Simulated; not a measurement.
# Eu4I4Cl4, PBE: a self-consistent calculation at fixed positions

Program: an electronic-structure code (development build), plane waves with its own PAW datasets. The cell is a known structure type with other elements put in, then strained and with its atoms displaced. It was generated, and needn't be a real material.

## Input

Lengths are in Å, energies in eV and positions fractional. Keys for the starting density, mixing and convergence are left out.

```yaml
crystal:
  lattice:
    - [8.227353, 0.075402, -0.11308]
    - [0.042693, 4.75446, -0.015287]
    - [-0.13235, -0.0316, 9.802222]
  atoms:
    - { symbol: Eu, position: [0.727384, 0.734895, 0.403059] }
    - { symbol: Eu, position: [0.777539, 0.266864, 0.867733] }
    - { symbol: Eu, position: [0.247546, 0.723091, 0.124439] }
    - { symbol: Eu, position: [0.274732, 0.227245, 0.622626] }
    - { symbol: I, position: [0.025548, 0.266823, 0.331684] }
    - { symbol: I, position: [0.479599, 0.723893, 0.856108] }
    - { symbol: I, position: [0.50725, 0.234904, 0.172453] }
    - { symbol: I, position: [0.96769, 0.747285, 0.691746] }
    - { symbol: Cl, position: [0.649273, 0.235117, 0.549239] }
    - { symbol: Cl, position: [0.868168, 0.693567, 0.067459] }
    - { symbol: Cl, position: [0.114989, 0.303054, 0.910041] }
    - { symbol: Cl, position: [0.379536, 0.76925, 0.434943] }
kpoints:
  mp_grid: { grid: [3, 4, 2], shift: [0.5, 0.5, 0.5] }
magnetization:
  spin_polarized: false
scf:
  occupations: { method: fermi_dirac }
  lower_state_search: "off"
hamiltonian:
  pseudopotentials: { kind: paw }
  xc: pbe
basis:
  ecutwfc: 420
```

## Result

- Free energy: -69429.6939 eV per cell, -5785.8078 eV per atom (its zero depends on the PAW datasets)
- Energy extrapolated to zero smearing: -69427.8340 eV per cell
- Valence electrons: 164
- k-points at the start of the run: 12
- Spin: not polarised

Electrons near each atom are the smooth valence density's integral over a sphere (radii in Å: Eu 1.40, I 1.40, Cl 1.28). The spheres may overlap, only waves up to 11 Å⁻¹ are summed, and the values aren't ionic charges.

| Atom | Electrons |
|---|---|
| Eu 1 | 14.73 |
| Eu 2 | 14.73 |
| Eu 3 | 14.71 |
| Eu 4 | 14.70 |
| I 5 | 15.12 |
| I 6 | 15.14 |
| I 7 | 15.15 |
| I 8 | 15.15 |
| Cl 9 | 6.25 |
| Cl 10 | 6.21 |
| Cl 11 | 6.24 |
| Cl 12 | 6.23 |

Long-wave Fourier components of the smooth valence density, as its integral over the cell times exp(-iG·r), in electrons:

| h k l | d, Å | Re | Im |
|---|---|---|---|
| 0 0 1 | 9.799 | 0.68 | 2.12 |
| 1 0 0 | 8.224 | -1.31 | 0.45 |
| 1 0 -1 | 6.386 | -3.93 | -8.15 |
| 1 0 1 | 6.217 | -12.9 | 2.03 |
| 0 0 2 | 4.900 | -10.2 | 5.39 |
| 0 1 0 | 4.754 | -8.07 | -0.15 |
| 0 1 -1 | 4.287 | -3.27 | 2.69 |
| 0 1 1 | 4.267 | -10.1 | 3.46 |
| 1 0 -2 | 4.260 | 24.0 | 1.06 |
| 1 0 2 | 4.160 | -38.8 | 6.58 |
| 1 1 0 | 4.148 | -5.74 | -4.45 |
| 2 0 0 | 4.112 | 0.99 | 7.44 |
| 1 -1 0 | 4.084 | -2.50 | 0.78 |
| 1 1 -1 | 3.846 | 24.0 | -0.09 |

This state isn't known to be the ground state.
